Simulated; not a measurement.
# IrC5O5, revPBE0: a self-consistent calculation at fixed positions

Program: an electronic-structure code (development build), plane waves with its own PAW datasets. The system is an isolated atom, molecule or cluster in a periodic box.

## Input

Lengths are in Å, energies in eV and positions fractional. Keys for the starting density, mixing and convergence are left out.

```yaml
crystal:
  lattice:
    - [16.81419, 0.0, 0.0]
    - [0.0, 16.81419, 0.0]
    - [0.0, 0.0, 16.81419]
  atoms:
    - { symbol: Ir, position: [0.5, 0.5, 0.5] }
    - { symbol: C, position: [0.624397368, 0.5, 0.5] }
    - { symbol: O, position: [0.692791982, 0.5, 0.5] }
    - { symbol: C, position: [0.437801316, 0.607731281, 0.5] }
    - { symbol: O, position: [0.403604009, 0.666962754, 0.5] }
    - { symbol: C, position: [0.437801316, 0.392268719, 0.5] }
    - { symbol: O, position: [0.403604009, 0.333037246, 0.5] }
    - { symbol: C, position: [0.5, 0.5, 0.624397368] }
    - { symbol: O, position: [0.5, 0.5, 0.692791982] }
    - { symbol: C, position: [0.5, 0.5, 0.375602632] }
    - { symbol: O, position: [0.5, 0.5, 0.307208018] }
kpoints:
  mp_grid: { grid: [1, 1, 1], shift: [0, 0, 0] }
magnetization:
  spin_polarized: false
scf:
  occupations: { method: gaussian, width: 0.0935 }
hamiltonian:
  pseudopotentials: { kind: paw }
  xc: revpbe0
basis:
  ecutwfc: 420
```

## Result

- Free energy: -16032.8239 eV per cell, -1457.5294 eV per atom (its zero depends on the PAW datasets)
- Valence electrons: 67
- k-points at the start of the run: 1
- Spin: not polarised

Electrons near each atom are the smooth valence density's integral over a sphere (radii in Å: Ir 1.40, C 1.06, O 0.95). The spheres may overlap, only waves up to 11 Å⁻¹ are summed, and the values aren't ionic charges.

| Atom | Electrons |
|---|---|
| Ir 1 | 16.30 |
| C 2 | 4.77 |
| O 3 | 5.99 |
| C 4 | 4.77 |
| O 5 | 5.99 |
| C 6 | 4.77 |
| O 7 | 5.99 |
| C 8 | 4.78 |
| O 9 | 5.99 |
| C 10 | 4.78 |
| O 11 | 5.99 |

Long-wave Fourier components of the smooth valence density, as its integral over the cell times exp(-iG·r), in electrons:

| h k l | d, Å | Re | Im |
|---|---|---|---|
| 0 0 1 | 16.814 | -55.9 | 0.00 |
| 0 1 0 | 16.814 | -58.2 | 0.00 |
| 1 0 0 | 16.814 | -58.2 | -1.44 |
| 0 1 1 | 11.889 | 47.4 | 0.00 |
| 0 1 -1 | 11.889 | 47.4 | 0.00 |
| 1 0 1 | 11.889 | 47.4 | 1.42 |
| 1 0 -1 | 11.889 | 47.4 | 1.42 |
| 1 1 0 | 11.889 | 50.8 | -2.61 |
| 1 -1 0 | 11.889 | 50.8 | -2.61 |
| 1 1 1 | 9.708 | -40.2 | 2.58 |
| 1 1 -1 | 9.708 | -40.2 | 2.58 |
| 1 -1 1 | 9.708 | -40.2 | 2.58 |
| 1 -1 -1 | 9.708 | -40.2 | 2.58 |
| 0 0 2 | 8.407 | 35.5 | 0.00 |

This state isn't known to be the ground state.
